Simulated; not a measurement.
# WBa2ZnO6, PBE: a self-consistent calculation at fixed positions

Program: an electronic-structure code (development build), plane waves with its own PAW datasets. The cell is disordered. It was generated, and needn't be a real material.

## Input

Lengths are in Å, energies in eV and positions fractional. Keys for the starting density, mixing and convergence are left out.

```yaml
crystal:
  lattice:
    - [5.28415, -0.57807, -0.198668]
    - [1.323485, 5.014067, 0.094054]
    - [0.312825, -0.088886, 5.034264]
  atoms:
    - { symbol: W, position: [0.484862, 0.930384, 0.310914] }
    - { symbol: Ba, position: [0.138885, 0.491398, 0.331972] }
    - { symbol: Ba, position: [0.832746, 0.914807, 0.794371] }
    - { symbol: Zn, position: [0.358259, 0.7311, 0.881095] }
    - { symbol: O, position: [0.382955, 0.368409, 0.754907] }
    - { symbol: O, position: [0.647803, 0.539059, 0.477005] }
    - { symbol: O, position: [0.933147, 0.965595, 0.28079] }
    - { symbol: O, position: [0.84322, 0.397389, 0.867677] }
    - { symbol: O, position: [0.22581, 0.126486, 0.677165] }
    - { symbol: O, position: [0.16879, 0.085839, 0.052881] }
kpoints:
  mp_grid: { grid: [4, 4, 4], shift: [0.0, 0.5, 0.5] }
magnetization:
  spin_polarized: false
scf:
  occupations: { method: fermi_dirac }
  lower_state_search: "off"
hamiltonian:
  pseudopotentials: { kind: paw }
  xc: pbe
basis:
  ecutwfc: 420
```

## Result

- Free energy: -28994.0497 eV per cell, -2899.4050 eV per atom (its zero depends on the PAW datasets)
- Energy extrapolated to zero smearing: -28993.9485 eV per cell
- Valence electrons: 82
- k-points at the start of the run: 32
- Spin: not polarised

Electrons near each atom are the smooth valence density's integral over a sphere (radii in Å: W 1.40, Ba 1.40, Zn 1.40, O 0.95). The spheres may overlap, only waves up to 11 Å⁻¹ are summed, and the values aren't ionic charges.

| Atom | Electrons |
|---|---|
| W 1 | 12.17 |
| Ba 2 | 7.54 |
| Ba 3 | 7.58 |
| Zn 4 | 11.55 |
| O 5 | 5.49 |
| O 6 | 5.43 |
| O 7 | 5.53 |
| O 8 | 5.41 |
| O 9 | 5.50 |
| O 10 | 5.53 |

Long-wave Fourier components of the smooth valence density, as its integral over the cell times exp(-iG·r), in electrons:

| h k l | d, Å | Re | Im |
|---|---|---|---|
| 1 0 0 | 5.260 | -5.51 | -10.8 |
| 0 1 0 | 5.129 | 7.94 | 6.46 |
| 0 0 1 | 5.043 | 2.34 | 3.97 |
| 1 1 0 | 3.977 | -0.25 | -11.7 |
| 1 0 1 | 3.684 | 6.33 | -7.35 |
| 0 1 1 | 3.620 | 7.15 | -6.83 |
| 1 0 -1 | 3.597 | 1.03 | -3.58 |
| 0 1 -1 | 3.572 | -1.01 | 10.4 |
| 1 -1 0 | 3.428 | 3.49 | 5.70 |
| 1 1 1 | 3.167 | 8.75 | 2.94 |
| 1 1 -1 | 3.080 | 6.68 | -11.2 |
| 1 -1 1 | 2.844 | -2.61 | 8.00 |
| 1 -1 -1 | 2.826 | -7.27 | -1.48 |
| 2 0 0 | 2.630 | -2.69 | 10.9 |

This state isn't known to be the ground state.
